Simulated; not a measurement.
# PdGeF6, r2SCAN: a self-consistent calculation at fixed positions

Program: an electronic-structure code (development build), plane waves with its own PAW datasets. The cell is a known structure type with other elements put in, at an estimated volume. It was generated, and needn't be a real material.

## Input

Lengths are in Å, energies in eV and positions fractional. Keys for the starting density, mixing and convergence are left out.

```yaml
crystal:
  lattice:
    - [2.507551, 4.343203, 0.0]
    - [-2.507551, 4.343203, 0.0]
    - [-2.507551, 1.447731, 4.465767]
  atoms:
    - { symbol: Pd, position: [0.5, 0.0, 0.5] }
    - { symbol: Ge, position: [0.0, 0.0, 0.0] }
    - { symbol: F, position: [0.421, 0.56, 0.249] }
    - { symbol: F, position: [0.019, 0.172, 0.249] }
    - { symbol: F, position: [0.809, 0.77, 0.249] }
    - { symbol: F, position: [0.579, 0.44, 0.751] }
    - { symbol: F, position: [0.981, 0.828, 0.751] }
    - { symbol: F, position: [0.191, 0.23, 0.751] }
kpoints:
  mp_grid: { grid: [4, 5, 4], shift: [0.5, 0.5, 0.5] }
magnetization:
  spin_polarized: false
scf:
  occupations: { method: fermi_dirac, width: 0.032 }
  lower_state_search: "off"
hamiltonian:
  pseudopotentials: { kind: paw }
  xc: r2scan
basis:
  ecutwfc: 500
```

## Result

- Free energy: -16144.8139 eV per cell, -2018.1017 eV per atom (its zero depends on the PAW datasets)
- Energy extrapolated to zero smearing: -16144.7804 eV per cell
- Valence electrons: 74
- k-points at the start of the run: 40
- Spin: not polarised

Electrons near each atom are the smooth valence density's integral over a sphere (radii in Å: Pd 1.40, Ge 1.40, F 0.96). The spheres may overlap, only waves up to 11 Å⁻¹ are summed, and the values aren't ionic charges.

| Atom | Electrons |
|---|---|
| Pd 1 | 16.66 |
| Ge 2 | 13.74 |
| F 3 | 6.69 |
| F 4 | 6.69 |
| F 5 | 6.69 |
| F 6 | 6.69 |
| F 7 | 6.69 |
| F 8 | 6.69 |

Long-wave Fourier components of the smooth valence density, as its integral over the cell times exp(-iG·r), in electrons:

| h k l | d, Å | Re | Im |
|---|---|---|---|
| 0 0 1 | 4.466 | -2.93 | 0.00 |
| 0 1 1 | 4.131 | 2.83 | 0.00 |
| 1 1 0 | 4.131 | 2.83 | 0.00 |
| 1 0 0 | 4.131 | 2.83 | 0.00 |
| 0 1 0 | 3.644 | 19.3 | 0.00 |
| 1 0 -1 | 3.644 | 19.3 | 0.00 |
| 1 1 1 | 3.644 | 19.3 | 0.00 |
| 1 1 -1 | 2.652 | 22.6 | 0.00 |
| 0 1 2 | 2.652 | 22.6 | 0.00 |
| 1 0 1 | 2.652 | 22.6 | 0.00 |
| 1 2 1 | 2.508 | 5.44 | 0.00 |
| 1 -1 -1 | 2.508 | 5.44 | 0.00 |
| 2 1 0 | 2.508 | 5.44 | 0.00 |
| 0 1 -1 | 2.280 | -5.28 | 0.00 |

This state isn't known to be the ground state.
